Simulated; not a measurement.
# Re, a composed functional: a self-consistent calculation at fixed positions

Program: an electronic-structure code (development build), plane waves with its own PAW datasets. The system is an isolated atom, molecule or cluster in a periodic box.

## Input

Lengths are in Å, energies in eV and positions fractional. Keys for the starting density, mixing and convergence are left out.

```yaml
crystal:
  lattice:
    - [10.43299, 0.0, 0.0]
    - [0.0, 11.338763, 0.0]
    - [0.0, 0.0, 9.762691]
  atoms:
    - { symbol: Re, position: [0.825882, 0.015236, 0.730888] }
kpoints:
  mp_grid: { grid: [1, 1, 1], shift: [0.0, 0.0, 0.0] }
magnetization:
  spin_polarized: false
scf:
  occupations: { method: fermi_dirac }
  lower_state_search: "off"
hamiltonian:
  pseudopotentials: { kind: paw }
  xc:
    exchange: { pbe: { weight: 1.0, kappa: 0.481, mu: 0.193 } }
    correlation: { pbe: { weight: 1.0, beta: 0.0575 } }
basis:
  ecutwfc: 420
```

## Result

- Free energy: -10810.6349 eV per cell, -10810.6349 eV per atom (its zero depends on the PAW datasets)
- Energy extrapolated to zero smearing: -10810.2864 eV per cell
- Valence electrons: 15
- k-points at the start of the run: 1
- Spin: not polarised

Electrons near each atom are the smooth valence density's integral over a sphere (radii in Å: Re 1.40). The spheres may overlap, only waves up to 11 Å⁻¹ are summed, and the values aren't ionic charges.

| Atom | Electrons |
|---|---|
| Re 1 | 12.87 |

Long-wave Fourier components of the smooth valence density, as its integral over the cell times exp(-iG·r), in electrons:

| h k l | d, Å | Re | Im |
|---|---|---|---|
| 0 1 0 | 11.339 | 14.2 | -1.36 |
| 1 0 0 | 10.433 | 6.47 | 12.5 |
| 0 0 1 | 9.763 | -1.67 | 13.9 |
| 1 1 0 | 7.678 | 7.26 | 11.3 |
| 1 -1 0 | 7.678 | 4.99 | 12.5 |
| 0 1 1 | 7.398 | -0.32 | 13.3 |
| 0 1 -1 | 7.398 | -2.85 | -13.0 |
| 1 0 1 | 7.128 | -12.3 | 4.60 |
| 1 0 -1 | 7.128 | 10.9 | -7.41 |
| 1 1 1 | 6.035 | -11.3 | 5.49 |
| 1 1 -1 | 6.035 | 9.67 | -8.02 |
| 1 -1 1 | 6.035 | -12.1 | 3.24 |
| 1 -1 -1 | 6.035 | 11.0 | -6.04 |
| 0 2 0 | 5.669 | 12.1 | -2.34 |

This state isn't known to be the ground state.
